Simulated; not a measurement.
# FeAlF5Li, r2SCANh: a self-consistent calculation at fixed positions

Program: an electronic-structure code (development build), plane waves with its own PAW datasets. The cell is a crystal's, with a point defect. It was generated, and needn't be a real material.

## Input

Lengths are in Å, energies in eV and positions fractional. Keys for the starting density, mixing and convergence are left out.

```yaml
crystal:
  lattice:
    - [0.011504, -0.042513, 3.702116]
    - [3.94921, -3.420443, 1.900135]
    - [3.896645, 3.371269, -1.87611]
  atoms:
    - { symbol: Fe, position: [0.999914, 0.006569, 0.993833] }
    - { symbol: Al, position: [0.974619, 0.510421, 0.465635] }
    - { symbol: F, position: [0.999223, 0.759428, 0.754394] }
    - { symbol: F, position: [0.059122, 0.224979, 0.284802] }
    - { symbol: F, position: [0.416831, 0.518696, 0.497468] }
    - { symbol: F, position: [0.724439, 0.787822, 0.221544] }
    - { symbol: F, position: [0.257488, 0.242348, 0.77557] }
    - { symbol: Li, position: [0.327214, 0.953864, 0.523248] }
kpoints:
  mp_grid: { grid: [4, 2, 2], shift: [0, 0, 0] }
magnetization:
  spin_polarized: false
scf:
  occupations: { method: fermi_dirac, width: 0.0596 }
hamiltonian:
  pseudopotentials: { kind: paw }
  xc: r2scanh
total_charge: -1
basis:
  ecutwfc: 500
```

## Result

The hybrid ran on the mesh above. Its free energy and density were then corrected to a 6×4×4 mesh, by adding the change that an r2SCAN run showed between the two meshes.

- Free energy: -9274.2609 eV per cell, -1159.2826 eV per atom (its zero depends on the PAW datasets)
- Valence electrons: 58
- k-points at the start of the run: 12
- Spin: not polarised

Electrons near each atom are the smooth valence density's integral over a sphere (radii in Å: Fe 1.40, Al 1.40, F 0.96, Li 1.40). The spheres may overlap, only waves up to 11 Å⁻¹ are summed, and the values aren't ionic charges.

| Atom | Electrons |
|---|---|
| Fe 1 | 15.66 |
| Al 2 | 4.40 |
| F 3 | 6.80 |
| F 4 | 6.84 |
| F 5 | 6.90 |
| F 6 | 6.80 |
| F 7 | 6.77 |
| Li 8 | 3.55 |

Long-wave Fourier components of the smooth valence density, as its integral over the cell times exp(-iG·r), in electrons:

| h k l | d, Å | Re | Im |
|---|---|---|---|
| 0 1 0 | 5.147 | 11.6 | 0.85 |
| 0 0 1 | 5.085 | 4.91 | 0.66 |
| 0 1 1 | 3.923 | 18.0 | -0.96 |
| 0 1 -1 | 3.374 | 16.8 | 0.41 |
| 1 1 0 | 3.355 | 4.08 | 0.47 |
| 1 0 -1 | 3.340 | 6.84 | 3.59 |
| 1 1 -1 | 3.276 | 16.5 | -1.30 |
| 1 0 0 | 3.215 | 16.5 | -6.60 |
| 0 2 0 | 2.574 | -2.30 | -0.31 |
| 0 0 2 | 2.542 | -1.76 | 2.81 |
| 1 2 0 | 2.529 | -5.73 | -2.90 |
| 1 0 -2 | 2.501 | -6.32 | -5.55 |
| 1 -1 -1 | 2.487 | -2.85 | -0.61 |
| 1 1 1 | 2.486 | -4.02 | 2.03 |

This state isn't known to be the ground state.
